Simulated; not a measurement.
# Cu2Si2Tm2, PBE: a self-consistent calculation at fixed positions

Program: an electronic-structure code (development build), plane waves with its own PAW datasets. The cell is a known structure type with other elements put in, then strained and with its atoms displaced. It was generated, and needn't be a real material.

## Input

Lengths are in Å, energies in eV and positions fractional. Keys for the starting density, mixing and convergence are left out.

```yaml
crystal:
  lattice:
    - [3.937821, -0.009695, 0.008495]
    - [-1.977307, 3.44701, 0.013386]
    - [0.015568, 0.037312, 7.241702]
  atoms:
    - { symbol: Cu, position: [0.342576, 0.667906, 0.256866], spin: 1.0 }
    - { symbol: Cu, position: [0.680778, 0.341007, 0.748547], spin: 1.0 }
    - { symbol: Si, position: [0.331312, 0.670076, 0.749117] }
    - { symbol: Si, position: [0.65858, 0.331448, 0.249227] }
    - { symbol: Tm, position: [0.008867, 0.011408, 0.00034], spin: 2.0 }
    - { symbol: Tm, position: [0.99251, 0.007263, 0.501755], spin: 2.0 }
kpoints:
  mp_grid: { grid: [5, 5, 3], shift: [0.5, 0.0, 0.0] }
magnetization:
  spin_polarized: true
scf:
  occupations: { method: fermi_dirac, width: 0.0662 }
hamiltonian:
  pseudopotentials: { kind: paw }
  xc: pbe
basis:
  ecutwfc: 420
```

## Result

- Free energy: -40347.8282 eV per cell, -6724.6380 eV per atom (its zero depends on the PAW datasets)
- Energy extrapolated to zero smearing: -40347.7083 eV per cell
- Valence electrons: 92
- k-points at the start of the run: 38
- Spin: collinear
- Total spin moment of the cell: about 3.2 μB

Electrons near each atom are the smooth valence density's integral over a sphere (radii in Å: Cu 1.40, Si 1.40, Tm 1.40). The spheres may overlap, only waves up to 11 Å⁻¹ are summed, and the values aren't ionic charges. The spin moments are the program's own, from other spheres that don't overlap.

| Atom | Electrons | Spin moment, μB |
|---|---|---|
| Cu 1 | 19.04 | 0.02 |
| Cu 2 | 19.06 | 0.03 |
| Si 3 | 3.79 | 0.02 |
| Si 4 | 3.78 | 0.01 |
| Tm 5 | 20.96 | 1.52 |
| Tm 6 | 20.99 | 1.52 |

Long-wave Fourier components of the smooth valence density, as its integral over the cell times exp(-iG·r), in electrons:

| h k l | d, Å | Re | Im |
|---|---|---|---|
| 0 0 1 | 7.241 | -0.95 | 0.21 |
| 0 0 2 | 3.621 | -0.10 | 0.57 |
| 0 1 0 | 3.442 | 16.3 | -1.54 |
| 1 -1 0 | 3.425 | 16.9 | 2.48 |
| 1 0 0 | 3.411 | 17.1 | 0.90 |
| 0 1 1 | 3.121 | 23.5 | -1.45 |
| 1 -1 -1 | 3.098 | -23.0 | -0.57 |
| 0 1 -1 | 3.096 | -22.7 | -0.31 |
| 1 0 1 | 3.096 | -23.2 | 0.89 |
| 1 -1 1 | 3.095 | 23.9 | -2.82 |
| 1 0 -1 | 3.075 | 24.0 | -3.32 |
| 0 1 2 | 2.508 | 40.9 | -2.77 |
| 1 0 2 | 2.494 | 42.3 | -1.96 |
| 1 -1 -2 | 2.490 | 42.5 | 1.71 |

This state isn't known to be the ground state. An open f shell has many self-consistent states, and a run often ends in a higher one.
